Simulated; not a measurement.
# BeTi, a composed functional: a self-consistent calculation at fixed positions

Program: an electronic-structure code (development build), plane waves with its own PAW datasets. The cell is a known structure type with other elements put in, then strained and with its atoms displaced. It was generated, and needn't be a real material.

## Input

Lengths are in Å, energies in eV and positions fractional. Keys for the starting density, mixing and convergence are left out.

```yaml
crystal:
  lattice:
    - [2.774388, -0.071689, 0.018309]
    - [-0.071689, 2.736172, -0.059993]
    - [0.018309, -0.059993, 2.795162]
  atoms:
    - { symbol: Be, position: [0.018509, 0.028925, 0.001435], spin: 0.0 }
    - { symbol: Ti, position: [0.482987, 0.487795, 0.517827], spin: 1.0 }
kpoints:
  mp_grid: { grid: [4, 4, 4], shift: [0, 0, 0] }
magnetization:
  spin_polarized: true
scf:
  occupations: { method: fermi_dirac }
hamiltonian:
  pseudopotentials: { kind: paw }
  xc: { exchange: pbesol, correlation: pbesol, exx: { coeff: 0.247 } }
basis:
  ecutwfc: 420
```

## Result

The hybrid ran on the mesh above. Its free energy and density were then corrected to a 6×7×6 mesh, by adding the change that a PBEsol run showed between the two meshes.

- Free energy: -2571.8931 eV per cell, -1285.9465 eV per atom (its zero depends on the PAW datasets)
- Valence electrons: 14
- k-points at the start of the run: 36
- Spin: collinear
- Total spin moment of the cell: about 0.1 μB

Electrons near each atom are the smooth valence density's integral over a sphere (radii in Å: Be 1.31, Ti 1.40). The spheres may overlap, only waves up to 11 Å⁻¹ are summed, and the values aren't ionic charges. The spin moments are the program's own, from other spheres that don't overlap.

| Atom | Electrons | Spin moment, μB |
|---|---|---|
| Be 1 | 2.59 | 0.01 |
| Ti 2 | 11.39 | 0.03 |

Long-wave Fourier components of the smooth valence density, as its integral over the cell times exp(-iG·r), in electrons:

| h k l | d, Å | Re | Im |
|---|---|---|---|
| 0 0 1 | 2.793 | -6.26 | 0.78 |
| 1 0 0 | 2.771 | -6.22 | -0.83 |
| 0 1 0 | 2.732 | -6.18 | -0.65 |
| 1 -1 0 | 1.998 | 4.79 | 0.14 |
| 0 1 -1 | 1.996 | 4.70 | 0.84 |
| 1 0 1 | 1.979 | 4.72 | -0.05 |
| 1 0 -1 | 1.956 | 4.54 | 0.98 |
| 0 1 1 | 1.912 | 4.48 | -0.17 |
| 1 1 0 | 1.897 | 4.36 | 0.79 |
| 1 -1 1 | 1.656 | -3.68 | 0.29 |
| 1 -1 -1 | 1.595 | -3.47 | -0.48 |
| 1 1 -1 | 1.586 | -3.33 | -0.93 |
| 1 1 1 | 1.554 | -3.33 | -0.18 |
| 0 0 2 | 1.397 | 2.50 | -0.58 |

This state isn't known to be the ground state.
